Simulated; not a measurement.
# Ru3Al12, a composed functional: a self-consistent calculation at fixed positions

Program: an electronic-structure code (development build), plane waves with its own PAW datasets. The cell is a known structure type with other elements put in, at an estimated volume. It was generated, and needn't be a real material.

## Input

Lengths are in Å, energies in eV and positions fractional. Keys for the starting density, mixing and convergence are left out.

```yaml
crystal:
  lattice:
    - [5.160225, 0.0, 0.0]
    - [2.580112, -8.711269, 0.0]
    - [0.919313, 0.0, -5.030184]
  atoms:
    - { symbol: Ru, position: [0.28855, 0.2735, 0.1911] }
    - { symbol: Ru, position: [0.56205, 0.7265, 0.1911] }
    - { symbol: Al, position: [0.2655, 0.0, 0.0048] }
    - { symbol: Ru, position: [0.7728, 0.0, 0.8505] }
    - { symbol: Al, position: [0.6177, 0.0, 0.3647] }
    - { symbol: Al, position: [0.8149, 0.2366, 0.0771] }
    - { symbol: Al, position: [0.0515, 0.7634, 0.0771] }
    - { symbol: Al, position: [0.4526, 0.2454, 0.6757] }
    - { symbol: Al, position: [0.698, 0.7546, 0.6757] }
    - { symbol: Al, position: [0.0236, 0.153, 0.5442] }
    - { symbol: Al, position: [0.1766, 0.847, 0.5442] }
    - { symbol: Al, position: [0.8379, 0.4672, 0.4379] }
    - { symbol: Al, position: [0.3051, 0.5328, 0.4379] }
    - { symbol: Al, position: [0.9929, 0.4924, 0.924] }
    - { symbol: Al, position: [0.4853, 0.5076, 0.924] }
kpoints:
  mp_grid: { grid: [4, 2, 4], shift: [0.5, 0.5, 0.5] }
magnetization:
  spin_polarized: false
scf:
  occupations: { method: fermi_dirac }
  lower_state_search: "off"
hamiltonian:
  pseudopotentials: { kind: paw }
  xc: { exchange: r2scan, correlation: pbesol }
basis:
  ecutwfc: 500
```

## Result

- Free energy: -24209.4735 eV per cell, -1613.9649 eV per atom (its zero depends on the PAW datasets)
- Energy extrapolated to zero smearing: -24209.3922 eV per cell
- Valence electrons: 84
- k-points at the start of the run: 16
- Spin: not polarised

Electrons near each atom are the smooth valence density's integral over a sphere (radii in Å: Ru 1.40, Al 1.40). The spheres may overlap, only waves up to 11 Å⁻¹ are summed, and the values aren't ionic charges.

| Atom | Electrons |
|---|---|
| Ru 1 | 15.39 |
| Ru 2 | 15.39 |
| Al 3 | 2.23 |
| Ru 4 | 15.52 |
| Al 5 | 2.24 |
| Al 6 | 2.32 |
| Al 7 | 2.32 |
| Al 8 | 2.26 |
| Al 9 | 2.26 |
| Al 10 | 2.42 |
| Al 11 | 2.42 |
| Al 12 | 2.28 |
| Al 13 | 2.28 |
| Al 14 | 2.38 |
| Al 15 | 2.38 |

Long-wave Fourier components of the smooth valence density, as its integral over the cell times exp(-iG·r), in electrons:

| h k l | d, Å | Re | Im |
|---|---|---|---|
| 0 1 0 | 8.711 | 9.12 | 0.00 |
| 0 0 1 | 5.030 | 16.1 | -12.7 |
| 1 0 0 | 4.873 | -12.0 | 4.85 |
| 1 1 0 | 4.873 | -12.0 | 4.85 |
| 0 1 1 | 4.356 | 5.18 | 12.6 |
| 0 1 -1 | 4.356 | 5.18 | -12.6 |
| 0 2 0 | 4.356 | -9.76 | 0.00 |
| 1 0 1 | 3.848 | -18.7 | 17.4 |
| 1 1 1 | 3.848 | -18.7 | 17.4 |
| 1 -1 0 | 3.822 | 18.1 | 19.3 |
| 1 2 0 | 3.822 | 18.1 | 19.3 |
| 0 2 1 | 3.293 | -0.89 | 26.3 |
| 0 2 -1 | 3.293 | -0.89 | -26.3 |
| 1 -1 1 | 3.263 | 5.69 | -3.93 |

This state isn't known to be the ground state.
